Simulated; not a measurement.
# Sn8Nb4, PBEsol: a self-consistent calculation at fixed positions

Program: an electronic-structure code (development build), plane waves with its own PAW datasets. The cell matches entry 1523715 of the Crystallography Open Database, at 0.984 times its volume per atom.

## Input

Lengths are in Å, energies in eV and positions fractional. Keys for the starting density, mixing and convergence are left out.

```yaml
crystal:
  lattice:
    - [0.0, 5.617707, 0.0]
    - [0.0, -2.808853, 9.512711]
    - [4.903818, 2.808853, 0.0]
  atoms:
    - { symbol: Sn, position: [0.4174, 0.8348, 0.0] }
    - { symbol: Sn, position: [0.5826, 0.1652, 0.0] }
    - { symbol: Sn, position: [0.8326, 0.6652, 0.5] }
    - { symbol: Sn, position: [0.6674, 0.3348, 0.5] }
    - { symbol: Sn, position: [0.8313, 0.0, 0.3374] }
    - { symbol: Sn, position: [0.1687, 0.0, 0.6626] }
    - { symbol: Sn, position: [0.4187, 0.5, 0.1626] }
    - { symbol: Sn, position: [0.0813, 0.5, 0.8374] }
    - { symbol: Nb, position: [0.1268, 0.2536, 0.0] }
    - { symbol: Nb, position: [0.8732, 0.7464, 0.0] }
    - { symbol: Nb, position: [0.1232, 0.2464, 0.5] }
    - { symbol: Nb, position: [0.3768, 0.7536, 0.5] }
kpoints:
  mp_grid: { grid: [4, 2, 4], shift: [0.0, 0.5, 0.0] }
magnetization:
  spin_polarized: false
scf:
  occupations: { method: fermi_dirac, width: 0.026 }
  lower_state_search: "off"
hamiltonian:
  pseudopotentials: { kind: paw }
  xc: pbesol
basis:
  ecutwfc: 420
```

## Result

- Free energy: -65582.1938 eV per cell, -5465.1828 eV per atom (its zero depends on the PAW datasets)
- Energy extrapolated to zero smearing: -65582.1791 eV per cell
- Valence electrons: 164
- k-points at the start of the run: 10
- Spin: not polarised

Electrons near each atom are the smooth valence density's integral over a sphere (radii in Å: Sn 1.40, Nb 1.40). The spheres may overlap, only waves up to 11 Å⁻¹ are summed, and the values aren't ionic charges.

| Atom | Electrons |
|---|---|
| Sn 1 | 12.33 |
| Sn 2 | 12.33 |
| Sn 3 | 12.33 |
| Sn 4 | 12.33 |
| Sn 5 | 12.35 |
| Sn 6 | 12.35 |
| Sn 7 | 12.35 |
| Sn 8 | 12.35 |
| Nb 9 | 11.47 |
| Nb 10 | 11.47 |
| Nb 11 | 11.47 |
| Nb 12 | 11.47 |

Long-wave Fourier components of the smooth valence density, as its integral over the cell times exp(-iG·r), in electrons:

| h k l | d, Å | Re | Im |
|---|---|---|---|
| 0 2 0 | 4.756 | -16.8 | 0.00 |
| 1 0 1 | 4.722 | 5.43 | 5.43 |
| 1 -1 1 | 4.722 | 5.42 | -5.42 |
| 1 0 0 | 4.722 | 5.43 | -5.43 |
| 1 -1 0 | 4.722 | 5.42 | 5.42 |
| 0 1 1 | 4.359 | -1.43 | 0.00 |
| 0 1 -1 | 4.359 | -1.43 | 0.00 |
| 1 1 1 | 3.865 | -3.32 | 3.32 |
| 1 -2 1 | 3.865 | -3.31 | -3.31 |
| 1 1 0 | 3.865 | -3.32 | -3.32 |
| 1 -2 0 | 3.865 | -3.31 | 3.31 |
| 1 2 0 | 2.999 | 12.9 | -12.9 |
| 1 2 1 | 2.999 | 12.9 | 12.9 |
| 1 -3 0 | 2.999 | 12.9 | 12.9 |

This state isn't known to be the ground state.
